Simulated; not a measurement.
# O2S6Na6C2, LDA: a self-consistent calculation at fixed positions

Program: an electronic-structure code (development build), plane waves with its own PAW datasets. The cell is a known structure type with other elements put in, at an estimated volume. It was generated, and needn't be a real material.

## Input

Lengths are in Å, energies in eV and positions fractional. Keys for the starting density, mixing and convergence are left out.

```yaml
crystal:
  lattice:
    - [4.602464, 5.587659, 0.0]
    - [4.602464, -5.587659, 0.0]
    - [0.0, 0.0, -5.741695]
  atoms:
    - { symbol: O, position: [0.803, 0.197, 0.3886] }
    - { symbol: O, position: [0.197, 0.803, 0.8886] }
    - { symbol: S, position: [0.6191, 0.3809, 0.7279] }
    - { symbol: S, position: [0.3809, 0.6191, 0.2279] }
    - { symbol: Na, position: [0.315, 0.0834, 0.7505] }
    - { symbol: Na, position: [0.685, 0.9166, 0.2505] }
    - { symbol: Na, position: [0.9166, 0.685, 0.7505] }
    - { symbol: Na, position: [0.0834, 0.315, 0.2505] }
    - { symbol: S, position: [0.6894, 0.9548, 0.7747] }
    - { symbol: S, position: [0.3106, 0.0452, 0.2747] }
    - { symbol: S, position: [0.0452, 0.3106, 0.7747] }
    - { symbol: S, position: [0.9548, 0.6894, 0.2747] }
    - { symbol: C, position: [0.794, 0.206, 0.645] }
    - { symbol: C, position: [0.206, 0.794, 0.145] }
    - { symbol: Na, position: [0.3684, 0.6316, 0.7062] }
    - { symbol: Na, position: [0.6316, 0.3684, 0.2062] }
kpoints:
  mp_grid: { grid: [3, 3, 3], shift: [0.0, 0.0, 0.5] }
magnetization:
  spin_polarized: false
scf:
  occupations: { method: gaussian, width: 0.2275 }
  lower_state_search: "off"
hamiltonian:
  pseudopotentials: { kind: paw }
  xc: lda
basis:
  ecutwfc: 420
```

## Result

- Free energy: -15617.5097 eV per cell, -976.0944 eV per atom (its zero depends on the PAW datasets)
- Energy extrapolated to zero smearing: -15617.3394 eV per cell
- Valence electrons: 110
- k-points at the start of the run: 8
- Spin: not polarised

Electrons near each atom are the smooth valence density's integral over a sphere (radii in Å: O 0.95, S 1.32, Na 1.40, C 1.06). The spheres may overlap, only waves up to 11 Å⁻¹ are summed, and the values aren't ionic charges.

| Atom | Electrons |
|---|---|
| O 1 | 5.70 |
| O 2 | 5.70 |
| S 3 | 5.26 |
| S 4 | 5.26 |
| Na 5 | 8.42 |
| Na 6 | 8.42 |
| Na 7 | 8.42 |
| Na 8 | 8.42 |
| S 9 | 5.23 |
| S 10 | 5.23 |
| S 11 | 5.23 |
| S 12 | 5.23 |
| C 13 | 3.85 |
| C 14 | 3.85 |
| Na 15 | 8.39 |
| Na 16 | 8.39 |

Long-wave Fourier components of the smooth valence density, as its integral over the cell times exp(-iG·r), in electrons:

| h k l | d, Å | Re | Im |
|---|---|---|---|
| 0 1 0 | 7.105 | 0.77 | 0.00 |
| 1 0 0 | 7.105 | 0.77 | 0.00 |
| 1 -1 0 | 5.588 | -13.1 | 0.00 |
| 1 1 0 | 4.603 | 5.30 | 0.00 |
| 0 1 1 | 4.466 | -8.24 | 8.03 |
| 0 1 -1 | 4.466 | 8.24 | 8.03 |
| 1 0 1 | 4.466 | 8.24 | -8.03 |
| 1 0 -1 | 4.466 | -8.24 | -8.03 |
| 1 -1 1 | 4.004 | 9.79 | -7.34 |
| 1 -1 -1 | 4.004 | -9.79 | -7.34 |
| 0 2 0 | 3.553 | -14.3 | 0.00 |
| 2 0 0 | 3.553 | -14.3 | 0.00 |
| 1 -2 0 | 3.453 | -5.99 | 0.00 |
| 2 -1 0 | 3.453 | -5.99 | 0.00 |

This state isn't known to be the ground state.
